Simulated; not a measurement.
# PSc, a composed functional: a self-consistent calculation at fixed positions

Program: an electronic-structure code (development build), plane waves with its own PAW datasets. The cell is a known structure type with other elements put in, then strained and with its atoms displaced. It was generated, and needn't be a real material.

## Input

Lengths are in Å, energies in eV and positions fractional. Keys for the starting density, mixing and convergence are left out.

```yaml
crystal:
  lattice:
    - [-2.9e-05, 2.729359, 2.733515]
    - [2.727022, 5.1e-05, 2.733435]
    - [2.724543, 2.7268, 0.002529]
  atoms:
    - { symbol: P, position: [0.504964, 0.516664, 0.445495] }
    - { symbol: Sc, position: [0.010402, 0.01864, 0.040623] }
kpoints:
  mp_grid: { grid: [6, 6, 6], shift: [0.0, 0.0, 0.0] }
magnetization:
  spin_polarized: false
scf:
  occupations: { method: tetrahedron }
  lower_state_search: "off"
hamiltonian:
  pseudopotentials: { kind: paw }
  xc: { exchange: { b88: 0.73, pbe: 0.27 }, correlation: vwn5 }
basis:
  ecutwfc: 420
```

## Result

- Free energy: -2938.1542 eV per cell, -1469.0771 eV per atom (its zero depends on the PAW datasets)
- Valence electrons: 16
- k-points at the start of the run: 112
- Spin: not polarised

Electrons near each atom are the smooth valence density's integral over a sphere (radii in Å: P 1.39, Sc 1.40). The spheres may overlap, only waves up to 11 Å⁻¹ are summed, and the values aren't ionic charges.

| Atom | Electrons |
|---|---|
| P 1 | 4.72 |
| Sc 2 | 9.57 |

Long-wave Fourier components of the smooth valence density, as the integral over the cell of the density times exp(-iG·r), in electrons:

| h k l | d, Å | Re | Im |
|---|---|---|---|
| 1 0 0 | 3.152 | 4.45 | -0.37 |
| 1 1 1 | 3.152 | 3.89 | -3.29 |
| 0 1 0 | 3.152 | 4.43 | -0.55 |
| 0 0 1 | 3.148 | 4.38 | -2.43 |
| 1 1 0 | 2.732 | 7.24 | -1.26 |
| 1 0 1 | 2.728 | 6.92 | -1.35 |
| 0 1 1 | 2.726 | 6.84 | -1.73 |
| 2 1 1 | 1.931 | 3.63 | -1.83 |
| 1 2 1 | 1.931 | 3.52 | -2.02 |
| 0 1 -1 | 1.930 | 4.04 | 0.43 |
| 1 -1 0 | 1.929 | 4.04 | 0.21 |
| 1 0 -1 | 1.929 | 4.01 | 0.65 |
| 1 1 2 | 1.927 | 3.16 | -2.36 |
| 2 2 1 | 1.648 | 2.56 | -1.80 |

This state isn't known to be the ground state.
